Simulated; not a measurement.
# Co2Ag4O6, r2SCAN: a self-consistent calculation at fixed positions

Program: an electronic-structure code (development build), plane waves with its own PAW datasets. The cell is a known structure type with other elements put in, then strained and with its atoms displaced. It was generated, and needn't be a real material.

## Input

Lengths are in Å, energies in eV and positions fractional. Keys for the starting density, mixing and convergence are left out.

```yaml
crystal:
  lattice:
    - [10.2871, 0.190937, -0.283621]
    - [0.080773, 4.1988, 0.022404]
    - [-0.096404, 0.018002, 3.422427]
  atoms:
    - { symbol: Co, position: [0.249206, 0.261817, 0.328008] }
    - { symbol: Co, position: [0.755946, 0.762704, 0.651364] }
    - { symbol: Ag, position: [0.079866, 0.753008, 0.914651] }
    - { symbol: Ag, position: [0.409472, 0.719418, 0.799374] }
    - { symbol: Ag, position: [0.579034, 0.251152, 0.202658] }
    - { symbol: Ag, position: [0.914261, 0.259305, 0.165819] }
    - { symbol: O, position: [0.255418, 0.780844, 0.474397] }
    - { symbol: O, position: [0.755619, 0.285031, 0.52901] }
    - { symbol: O, position: [0.080468, 0.233655, 0.866692] }
    - { symbol: O, position: [0.413132, 0.269961, 0.921725] }
    - { symbol: O, position: [0.588235, 0.744864, 0.147965] }
    - { symbol: O, position: [0.923724, 0.806019, 0.107041] }
kpoints:
  mp_grid: { grid: [2, 4, 5], shift: [0.0, 0.5, 0.5] }
magnetization:
  spin_polarized: false
scf:
  occupations: { method: methfessel_paxton, width: 0.0337 }
  lower_state_search: "off"
hamiltonian:
  pseudopotentials: { kind: paw }
  xc: r2scan
basis:
  ecutwfc: 500
```

## Result

- Free energy: -44071.9472 eV per cell, -3672.6623 eV per atom (its zero depends on the PAW datasets)
- Energy extrapolated to zero smearing: -44071.9473 eV per cell
- Valence electrons: 146
- k-points at the start of the run: 20
- Spin: not polarised

Electrons near each atom are the smooth valence density's integral over a sphere (radii in Å: Co 1.39, Ag 1.40, O 0.95). The spheres may overlap, only waves up to 11 Å⁻¹ are summed, and the values aren't ionic charges.

| Atom | Electrons |
|---|---|
| Co 1 | 16.05 |
| Co 2 | 16.03 |
| Ag 3 | 18.67 |
| Ag 4 | 18.57 |
| Ag 5 | 18.47 |
| Ag 6 | 18.46 |
| O 7 | 5.64 |
| O 8 | 5.62 |
| O 9 | 5.63 |
| O 10 | 5.70 |
| O 11 | 5.59 |
| O 12 | 5.79 |

Long-wave Fourier components of the smooth valence density, as its integral over the cell times exp(-iG·r), in electrons:

| h k l | d, Å | Re | Im |
|---|---|---|---|
| 1 0 0 | 10.269 | 1.27 | -0.65 |
| 2 0 0 | 5.135 | 2.17 | 3.24 |
| 0 1 0 | 4.196 | -2.15 | -0.48 |
| 1 1 0 | 3.938 | 6.18 | 2.61 |
| 1 -1 0 | 3.834 | 3.05 | 0.79 |
| 3 0 0 | 3.423 | 0.97 | 0.14 |
| 0 0 1 | 3.418 | 17.4 | -6.68 |
| 2 1 0 | 3.312 | -0.86 | -3.46 |
| 1 0 -1 | 3.299 | 4.16 | -3.05 |
| 1 0 1 | 3.190 | 12.9 | -5.44 |
| 2 -1 0 | 3.190 | -0.08 | -1.58 |
| 2 0 -1 | 2.922 | 46.6 | 0.08 |
| 2 0 1 | 2.775 | 32.1 | -5.33 |
| 3 1 0 | 2.704 | 45.4 | 6.34 |

This state isn't known to be the ground state.
